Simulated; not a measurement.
# Ag5Ba, PBE: a self-consistent calculation at fixed positions

Program: an electronic-structure code (development build), plane waves with its own PAW datasets. The cell is a slab in vacuum. It was generated, and needn't be a real material.

## Input

Lengths are in Å, energies in eV and positions fractional. Keys for the starting density, mixing and convergence are left out.

```yaml
crystal:
  lattice:
    - [4.782623, 0.0, 0.0]
    - [0.015296, 5.783538, 0.0]
    - [0.0, 0.0, 20.68878355]
  atoms:
    - { symbol: Ag, position: [0.981286, 0.563973, 0.50220352] }
    - { symbol: Ag, position: [0.965825, 0.063233, 0.58914936] }
    - { symbol: Ag, position: [0.494371, 0.781142, 0.54311466] }
    - { symbol: Ag, position: [0.463017, 0.588021, 0.41085064] }
    - { symbol: Ag, position: [0.528103, 0.383331, 0.53502398] }
    - { symbol: Ba, position: [0.017162, 0.133395, 0.418246] }
kpoints:
  mp_grid: { grid: [4, 3, 1], shift: [0.0, 0.0, 0.0] }
magnetization:
  spin_polarized: false
scf:
  occupations: { method: fermi_dirac }
  lower_state_search: "off"
hamiltonian:
  pseudopotentials: { kind: paw }
  xc: pbe
efield:
  axis: 3
  dipole_correction: true
  amplitude: 0.048
basis:
  ecutwfc: 420
```

## Result

- Free energy: -43899.6297 eV per cell, -7316.6049 eV per atom (its zero depends on the PAW datasets)
- Energy extrapolated to zero smearing: -43899.5748 eV per cell
- Valence electrons: 105
- k-points at the start of the run: 7
- Spin: not polarised

Electrons near each atom are the smooth valence density's integral over a sphere (radii in Å: Ag 1.40, Ba 1.40). The spheres may overlap, only waves up to 11 Å⁻¹ are summed, and the values aren't ionic charges.

| Atom | Electrons |
|---|---|
| Ag 1 | 18.11 |
| Ag 2 | 17.85 |
| Ag 3 | 18.14 |
| Ag 4 | 17.96 |
| Ag 5 | 18.23 |
| Ba 6 | 7.32 |

Long-wave Fourier components of the smooth valence density, as the integral over the cell of the density times exp(-iG·r), in electrons:

| h k l | d, Å | Re | Im |
|---|---|---|---|
| 0 0 1 | 20.689 | -95.7 | 4.66 |
| 0 0 2 | 10.344 | 71.1 | -10.1 |
| 0 0 3 | 6.896 | -39.8 | 16.3 |
| 0 1 0 | 5.784 | -19.1 | 9.07 |
| 0 1 1 | 5.570 | 23.1 | 2.57 |
| 0 1 -1 | 5.570 | 15.8 | -20.5 |
| 0 0 4 | 5.172 | 11.2 | -22.2 |
| 0 1 2 | 5.048 | -26.0 | -9.89 |
| 0 1 -2 | 5.048 | -14.8 | 27.1 |
| 1 0 0 | 4.783 | -9.73 | 3.17 |
| 1 0 1 | 4.660 | 4.94 | 2.88 |
| 1 0 -1 | 4.660 | 14.0 | -9.36 |
| 0 1 3 | 4.431 | 26.2 | 10.4 |
| 0 1 -3 | 4.431 | 16.3 | -26.1 |

This state isn't known to be the ground state.
